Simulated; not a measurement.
# CsF6Nb, RPBE: a self-consistent calculation at fixed positions

Program: an electronic-structure code (development build), plane waves with its own PAW datasets. The cell is strained, with displaced atoms. It was generated, and needn't be a real material.

## Input

Lengths are in Å, energies in eV and positions fractional. Keys for the starting density, mixing and convergence are left out.

```yaml
crystal:
  lattice:
    - [4.057493, 2.351296, 2.80613]
    - [-4.049137, 2.335745, 2.80703]
    - [-0.00929, -4.665469, 2.788575]
  atoms:
    - { symbol: Cs, position: [0.963861, 0.956423, 0.953007] }
    - { symbol: F, position: [0.19765, 0.567891, 0.289688] }
    - { symbol: F, position: [0.33034, 0.175734, 0.580136] }
    - { symbol: F, position: [0.514513, 0.2738, 0.218891] }
    - { symbol: F, position: [0.812632, 0.408622, 0.696784] }
    - { symbol: F, position: [0.674339, 0.749512, 0.431543] }
    - { symbol: F, position: [0.409219, 0.655587, 0.766393] }
    - { symbol: Nb, position: [0.505578, 0.47412, 0.538781] }
kpoints:
  mp_grid: { grid: [4, 4, 4], shift: [0.0, 0.5, 0.5] }
magnetization:
  spin_polarized: false
scf:
  occupations: { method: fermi_dirac }
  lower_state_search: "off"
hamiltonian:
  pseudopotentials: { kind: paw }
  xc: rpbe
basis:
  ecutwfc: 420
```

## Result

- Free energy: -15109.5080 eV per cell, -1888.6885 eV per atom (its zero depends on the PAW datasets)
- Energy extrapolated to zero smearing: -15109.5080 eV per cell
- Valence electrons: 64
- k-points at the start of the run: 32
- Spin: not polarised

Electrons near each atom are the smooth valence density's integral over a sphere (radii in Å: Cs 1.40, F 0.96, Nb 1.40). The spheres may overlap, only waves up to 11 Å⁻¹ are summed, and the values aren't ionic charges.

| Atom | Electrons |
|---|---|
| Cs 1 | 6.70 |
| F 2 | 6.67 |
| F 3 | 6.77 |
| F 4 | 6.73 |
| F 5 | 6.75 |
| F 6 | 6.77 |
| F 7 | 6.91 |
| Nb 8 | 13.00 |

Long-wave Fourier components of the smooth valence density, as its integral over the cell times exp(-iG·r), in electrons:

| h k l | d, Å | Re | Im |
|---|---|---|---|
| 1 0 0 | 5.397 | -17.5 | -1.35 |
| 0 1 0 | 5.388 | -17.1 | -1.19 |
| 0 0 1 | 5.369 | -17.3 | 4.20 |
| 1 0 -1 | 4.055 | 17.6 | -0.48 |
| 1 -1 0 | 4.053 | 13.1 | -3.22 |
| 0 1 -1 | 4.042 | 12.8 | 2.67 |
| 1 1 0 | 3.611 | 8.53 | 4.09 |
| 0 1 1 | 3.602 | 11.2 | 0.10 |
| 1 0 1 | 3.598 | 10.8 | 0.00 |
| 1 1 -1 | 3.240 | -10.6 | -1.97 |
| 1 -1 -1 | 3.240 | -7.86 | 1.08 |
| 1 -1 1 | 3.230 | -8.60 | 3.85 |
| 1 1 1 | 2.801 | 20.9 | 9.16 |
| 2 0 0 | 2.699 | 1.74 | 5.00 |

This state isn't known to be the ground state.
